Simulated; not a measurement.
# ScGa3, a composed functional: a self-consistent calculation at fixed positions

Program: an electronic-structure code (development build), plane waves with its own PAW datasets. The cell is strained, with displaced atoms. It was generated, and needn't be a real material.

## Input

Lengths are in Å, energies in eV and positions fractional. Keys for the starting density, mixing and convergence are left out.

```yaml
crystal:
  lattice:
    - [4.122001, -0.052109, -0.016085]
    - [-0.052109, 4.192708, -0.017717]
    - [-0.016085, -0.017717, 4.148944]
  atoms:
    - { symbol: Sc, position: [0.974618, 0.021925, 0.978421] }
    - { symbol: Ga, position: [0.027321, 0.531275, 0.476896] }
    - { symbol: Ga, position: [0.50486, 0.030919, 0.543307] }
    - { symbol: Ga, position: [0.487023, 0.511136, 0.997671] }
kpoints:
  mp_grid: { grid: [5, 4, 4], shift: [0.5, 0.0, 0.5] }
magnetization:
  spin_polarized: false
scf:
  occupations: { method: fermi_dirac }
  lower_state_search: "off"
hamiltonian:
  pseudopotentials: { kind: paw }
  xc: { exchange: slater, correlation: pbe }
basis:
  ecutwfc: 420
```

## Result

- Free energy: -13087.0231 eV per cell, -3271.7558 eV per atom (its zero depends on the PAW datasets)
- Energy extrapolated to zero smearing: -13086.9926 eV per cell
- Valence electrons: 50
- k-points at the start of the run: 40
- Spin: not polarised

Electrons near each atom are the smooth valence density's integral over a sphere (radii in Å: Sc 1.40, Ga 1.40). The spheres may overlap, only waves up to 11 Å⁻¹ are summed, and the values aren't ionic charges.

| Atom | Electrons |
|---|---|
| Sc 1 | 9.62 |
| Ga 2 | 11.97 |
| Ga 3 | 12.02 |
| Ga 4 | 12.00 |

Long-wave Fourier components of the smooth valence density, as its integral over the cell times exp(-iG·r), in electrons:

| h k l | d, Å | Re | Im |
|---|---|---|---|
| 0 1 0 | 4.192 | -2.59 | -0.34 |
| 0 0 1 | 4.149 | -2.13 | 2.55 |
| 1 0 0 | 4.121 | -2.78 | -1.04 |
| 1 -1 0 | 2.976 | -3.05 | 1.50 |
| 0 1 -1 | 2.962 | -3.50 | -4.65 |
| 0 1 1 | 2.936 | -1.85 | 4.07 |
| 1 0 -1 | 2.935 | -2.59 | 4.48 |
| 1 0 1 | 2.912 | -3.46 | -1.49 |
| 1 1 0 | 2.902 | -2.00 | 5.43 |
| 1 -1 1 | 2.419 | 28.1 | 3.91 |
| 1 -1 -1 | 2.418 | 27.9 | 4.29 |
| 1 1 -1 | 2.391 | 27.5 | -4.08 |
| 1 1 1 | 2.365 | 27.1 | -4.48 |
| 0 2 0 | 2.096 | 24.5 | -7.63 |

This state isn't known to be the ground state.
